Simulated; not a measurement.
# Th2As2, HSE06: a self-consistent calculation at fixed positions

Program: an electronic-structure code (development build), plane waves with its own PAW datasets. The cell is strained, with displaced atoms. It was generated, and needn't be a real material.

## Input

Lengths are in Å, energies in eV and positions fractional. Keys for the starting density, mixing and convergence are left out.

```yaml
crystal:
  lattice:
    - [-3.004319, -0.010902, 2.93948]
    - [3.040297, 0.031449, 2.975458]
    - [0.042352, 6.048475, 0.020547]
  atoms:
    - { symbol: Th, position: [0.998409, 0.970673, 0.018859] }
    - { symbol: Th, position: [0.478641, 0.45543, 0.497512] }
    - { symbol: As, position: [0.034343, 0.008269, 0.52025] }
    - { symbol: As, position: [0.508662, 0.502315, 0.011156] }
kpoints:
  mp_grid: { grid: [3, 3, 2], shift: [0, 0, 0] }
magnetization:
  spin_polarized: false
scf:
  occupations: { method: fermi_dirac }
hamiltonian:
  pseudopotentials: { kind: paw }
  xc: hse06
basis:
  ecutwfc: 420
```

## Result

The hybrid ran on the mesh above. Its free energy and density were then corrected to a 4×4×3 mesh, by adding the change that a PBE run showed between the two meshes.

- Free energy: -36192.1360 eV per cell, -9048.0340 eV per atom (its zero depends on the PAW datasets)
- Valence electrons: 54
- k-points at the start of the run: 10
- Spin: not polarised

Electrons near each atom are the smooth valence density's integral over a sphere (radii in Å: Th 1.40, As 1.40). The spheres may overlap, only waves up to 11 Å⁻¹ are summed, and the values aren't ionic charges.

| Atom | Electrons |
|---|---|
| Th 1 | 8.46 |
| Th 2 | 8.51 |
| As 3 | 14.42 |
| As 4 | 14.36 |

Long-wave Fourier components of the smooth valence density, as its integral over the cell times exp(-iG·r), in electrons:

| h k l | d, Å | Re | Im |
|---|---|---|---|
| 0 0 1 | 6.048 | 0.01 | -0.42 |
| 0 1 0 | 4.253 | 0.12 | -1.08 |
| 1 0 0 | 4.202 | -0.21 | -2.76 |
| 0 1 1 | 3.503 | -12.3 | 4.75 |
| 1 0 -1 | 3.459 | -12.4 | 2.03 |
| 0 1 -1 | 3.455 | -12.7 | 1.30 |
| 1 0 1 | 3.443 | -11.7 | 5.31 |
| 0 0 2 | 3.024 | 27.4 | -4.75 |
| 1 -1 0 | 3.022 | 27.7 | -3.28 |
| 1 1 0 | 2.957 | 26.4 | -1.19 |
| 1 -1 -1 | 2.719 | 0.01 | 0.95 |
| 1 -1 1 | 2.688 | 0.21 | 1.20 |
| 1 1 1 | 2.664 | 0.89 | 1.32 |
| 1 1 -1 | 2.650 | 0.18 | 1.09 |

This state isn't known to be the ground state.
